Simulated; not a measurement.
# C4Mn2Rb2, r2SCAN +U: a self-consistent calculation at fixed positions

Program: an electronic-structure code (development build), plane waves with its own PAW datasets. The cell is a known structure type with other elements put in, at an estimated volume. It was generated, and needn't be a real material.

## Input

Lengths are in Å, energies in eV and positions fractional. Keys for the starting density, mixing and convergence are left out.

```yaml
crystal:
  lattice:
    - [4.46223303, 4.46223303, 0.0]
    - [4.46223303, -4.46223303, 0.0]
    - [0.0, 0.0, 4.91913906]
  atoms:
    - { symbol: C, position: [0.0, 0.0, 0.378] }
    - { symbol: C, position: [0.5, 0.5, 0.378] }
    - { symbol: C, position: [0.0, 0.0, 0.622] }
    - { symbol: C, position: [0.5, 0.5, 0.622] }
    - { symbol: Mn, position: [0.0, 0.0, 0.0], spin: 4.5 }
    - { symbol: Mn, position: [0.5, 0.5, 0.0], spin: 4.5 }
    - { symbol: Rb, position: [0.0, 0.5, 0.5] }
    - { symbol: Rb, position: [0.5, 0.0, 0.5] }
kpoints:
  mp_grid: { grid: [3, 3, 4], shift: [0.5, 0.5, 0.5] }
magnetization:
  spin_polarized: true
scf:
  occupations: { method: cold, width: 0.0954 }
  lower_state_search: "off"
hamiltonian:
  pseudopotentials: { kind: paw }
  xc: r2scan
  hubbard:
    projectors: all-electron-ortho-atomic
    sites: [{ species: Mn, l: d, u_eff: 6.09 }]
basis:
  ecutwfc: 500
```

## Result

- Free energy: -15363.1653 eV per cell, -1920.3957 eV per atom (its zero depends on the PAW datasets)
- Energy extrapolated to zero smearing: -15363.1661 eV per cell
- Valence electrons: 64
- k-points at the start of the run: 6
- Spin: collinear
- Total spin moment of the cell: about 8.0 μB

Electrons near each atom are the smooth valence density's integral over a sphere (radii in Å: C 1.06, Mn 1.40, Rb 1.40). The spheres may overlap, only waves up to 11 Å⁻¹ are summed, and the values aren't ionic charges. The spin moments are the program's own, from other spheres that don't overlap.

| Atom | Electrons | Spin moment, μB |
|---|---|---|
| C 1 | 4.52 | -0.03 |
| C 2 | 4.52 | -0.03 |
| C 3 | 4.52 | -0.03 |
| C 4 | 4.52 | -0.03 |
| Mn 5 | 14.59 | 3.52 |
| Mn 6 | 14.59 | 3.52 |
| Rb 7 | 7.47 | -0.03 |
| Rb 8 | 7.47 | -0.03 |

Long-wave Fourier components of the smooth valence density, as its integral over the cell times exp(-iG·r), in electrons:

| h k l | d, Å | Re | Im |
|---|---|---|---|
| 0 0 1 | 4.919 | 2.84 | 0.00 |
| 1 1 0 | 4.462 | 25.5 | 0.00 |
| 1 -1 0 | 4.462 | 25.5 | 0.00 |
| 1 1 1 | 3.305 | 23.5 | 0.00 |
| 1 1 -1 | 3.305 | 23.5 | 0.00 |
| 1 -1 1 | 3.305 | 23.5 | 0.00 |
| 1 -1 -1 | 3.305 | 23.5 | 0.00 |
| 0 2 0 | 3.155 | 40.2 | 0.00 |
| 2 0 0 | 3.155 | 40.2 | 0.00 |
| 0 2 1 | 2.656 | 6.15 | 0.00 |
| 0 2 -1 | 2.656 | 6.15 | 0.00 |
| 2 0 1 | 2.656 | 6.15 | 0.00 |
| 2 0 -1 | 2.656 | 6.15 | 0.00 |
| 0 0 2 | 2.460 | 24.3 | 0.00 |

This state isn't known to be the ground state.
